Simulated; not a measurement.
# Ce2O6B2, PBE: a self-consistent calculation at fixed positions

Program: an electronic-structure code (development build), plane waves with its own PAW datasets. The cell is strained, with displaced atoms. It was generated, and needn't be a real material.

## Input

Lengths are in Å, energies in eV and positions fractional. Keys for the starting density, mixing and convergence are left out.

```yaml
crystal:
  lattice:
    - [6.175689, 0.027358, -0.023445]
    - [0.021962, 4.975392, -0.00319]
    - [-1.233849, -0.007884, 3.86557]
  atoms:
    - { symbol: Ce, position: [0.767023, 0.25242, 0.600357] }
    - { symbol: Ce, position: [0.208094, 0.738724, 0.353173] }
    - { symbol: O, position: [0.362473, 0.239104, 0.316955] }
    - { symbol: O, position: [0.637393, 0.741372, 0.727898] }
    - { symbol: B, position: [0.208423, 0.244324, 0.972848] }
    - { symbol: B, position: [0.799274, 0.731521, 0.989175] }
    - { symbol: O, position: [0.16494, 0.993357, 0.820688] }
    - { symbol: O, position: [0.826222, 0.526725, 0.168469] }
    - { symbol: O, position: [0.851045, 0.964719, 0.175067] }
    - { symbol: O, position: [0.183375, 0.466408, 0.824255] }
kpoints:
  mp_grid: { grid: [3, 4, 5], shift: [0.0, 0.0, 0.0] }
magnetization:
  spin_polarized: false
scf:
  occupations: { method: fermi_dirac }
  lower_state_search: "off"
hamiltonian:
  pseudopotentials: { kind: paw }
  xc: pbe
basis:
  ecutwfc: 420
```

## Result

- Free energy: -16878.4834 eV per cell, -1687.8483 eV per atom (its zero depends on the PAW datasets)
- Energy extrapolated to zero smearing: -16878.2232 eV per cell
- Valence electrons: 66
- k-points at the start of the run: 31
- Spin: not polarised

Electrons near each atom are the smooth valence density's integral over a sphere (radii in Å: Ce 1.40, O 0.95, B 1.15). The spheres may overlap, only waves up to 11 Å⁻¹ are summed, and the values aren't ionic charges.

| Atom | Electrons |
|---|---|
| Ce 1 | 9.30 |
| Ce 2 | 9.37 |
| O 3 | 5.82 |
| O 4 | 6.02 |
| B 5 | 5.87 |
| B 6 | 7.09 |
| O 7 | 5.89 |
| O 8 | 6.05 |
| O 9 | 5.92 |
| O 10 | 6.02 |

Long-wave Fourier components of the smooth valence density, as its integral over the cell times exp(-iG·r), in electrons:

| h k l | d, Å | Re | Im |
|---|---|---|---|
| 1 0 0 | 5.876 | 8.39 | -0.23 |
| 0 1 0 | 4.975 | -0.69 | 1.22 |
| 0 0 1 | 3.861 | 0.67 | -0.40 |
| 1 1 0 | 3.812 | 0.09 | 1.11 |
| 1 0 -1 | 3.809 | 5.93 | 1.44 |
| 1 -1 0 | 3.782 | 1.97 | -2.42 |
| 0 1 -1 | 3.052 | -0.41 | 2.98 |
| 0 1 1 | 3.048 | 0.06 | 2.52 |
| 1 1 -1 | 3.034 | -15.5 | -0.73 |
| 1 -1 -1 | 3.015 | 16.5 | -0.70 |
| 2 0 0 | 2.938 | -20.7 | -0.50 |
| 1 0 1 | 2.849 | 6.68 | -1.20 |
| 2 0 -1 | 2.788 | -19.3 | 1.03 |
| 2 1 0 | 2.539 | 9.75 | 0.67 |

This state isn't known to be the ground state.
